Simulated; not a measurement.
# F12Cu2Sn2, PBE +U: a self-consistent calculation at fixed positions

Program: an electronic-structure code (development build), plane waves with its own PAW datasets. The cell matches entry 1537437 of the Crystallography Open Database, at 0.965 times its volume per atom.

## Input

Lengths are in Å, energies in eV and positions fractional. Keys for the starting density, mixing and convergence are left out.

```yaml
crystal:
  lattice:
    - [0.0, 2.926421, 9.10328571]
    - [5.06872162, 0.0, 0.0]
    - [0.0, -2.92643088, 4.55164286]
  atoms:
    - { symbol: F, position: [0.115, 0.306, 0.019] }
    - { symbol: F, position: [0.615, 0.806, 0.019] }
    - { symbol: F, position: [0.22, 0.799, 0.809] }
    - { symbol: F, position: [0.72, 0.299, 0.809] }
    - { symbol: F, position: [0.414, 0.395, 0.421] }
    - { symbol: F, position: [0.914, 0.895, 0.421] }
    - { symbol: F, position: [0.385, 0.194, 0.981] }
    - { symbol: F, position: [0.885, 0.694, 0.981] }
    - { symbol: F, position: [0.28, 0.701, 0.191] }
    - { symbol: F, position: [0.78, 0.201, 0.191] }
    - { symbol: F, position: [0.086, 0.105, 0.579] }
    - { symbol: F, position: [0.586, 0.605, 0.579] }
    - { symbol: Cu, position: [0.0, 0.5, 0.5] }
    - { symbol: Cu, position: [0.5, 0.0, 0.5] }
    - { symbol: Sn, position: [0.0, 0.0, 0.0] }
    - { symbol: Sn, position: [0.5, 0.5, 0.0] }
kpoints:
  mp_grid: { grid: [3, 4, 4], shift: [0.5, 0.5, 0.5] }
magnetization:
  spin_polarized: true
scf:
  occupations: { method: fermi_dirac, width: 0.0145 }
hamiltonian:
  pseudopotentials: { kind: paw }
  xc: pbe
  hubbard:
    projectors: all-electron-ortho-atomic
    sites: [{ species: Cu, l: d, u_eff: 6.41 }]
basis:
  ecutwfc: 420
```

## Result

- Free energy: -34993.4471 eV per cell, -2187.0904 eV per atom (its zero depends on the PAW datasets)
- Energy extrapolated to zero smearing: -34993.4471 eV per cell
- Valence electrons: 150
- k-points at the start of the run: 24
- Spin: collinear
- Total spin moment of the cell: about 2.0 μB

Electrons near each atom are the smooth valence density's integral over a sphere (radii in Å: F 0.96, Cu 1.40, Sn 1.40). The spheres may overlap, only waves up to 11 Å⁻¹ are summed, and the values aren't ionic charges. The spin moments are the program's own, from other spheres that don't overlap.

| Atom | Electrons | Spin moment, μB |
|---|---|---|
| F 1 | 6.72 | 0.02 |
| F 2 | 6.72 | 0.02 |
| F 3 | 6.72 | 0.04 |
| F 4 | 6.72 | 0.04 |
| F 5 | 6.72 | 0.01 |
| F 6 | 6.72 | 0.01 |
| F 7 | 6.72 | 0.02 |
| F 8 | 6.72 | 0.02 |
| F 9 | 6.72 | 0.04 |
| F 10 | 6.72 | 0.04 |
| F 11 | 6.72 | 0.01 |
| F 12 | 6.72 | 0.01 |
| Cu 13 | 17.57 | 0.84 |
| Cu 14 | 17.57 | 0.84 |
| Sn 15 | 13.22 | 0.00 |
| Sn 16 | 13.22 | 0.00 |

Long-wave Fourier components of the smooth valence density, as its integral over the cell times exp(-iG·r), in electrons:

| h k l | d, Å | Re | Im |
|---|---|---|---|
| 2 0 1 | 4.552 | -11.4 | 0.00 |
| 0 0 1 | 4.179 | -0.17 | 0.00 |
| 1 1 0 | 4.179 | -0.23 | 0.00 |
| 1 -1 0 | 4.179 | -0.08 | 0.00 |
| 1 1 1 | 3.692 | 41.1 | 0.00 |
| 1 -1 1 | 3.692 | 41.1 | 0.00 |
| 2 0 0 | 3.692 | 41.3 | 0.00 |
| 2 0 2 | 2.695 | 48.7 | 0.00 |
| 3 1 1 | 2.695 | 48.9 | 0.00 |
| 3 -1 1 | 2.695 | 48.8 | 0.00 |
| 0 2 0 | 2.534 | 14.1 | 0.00 |
| 1 1 -1 | 2.534 | 14.2 | 0.00 |
| 1 -1 -1 | 2.534 | 14.1 | 0.00 |
| 3 1 2 | 2.319 | -21.3 | 0.00 |

This state isn't known to be the ground state.
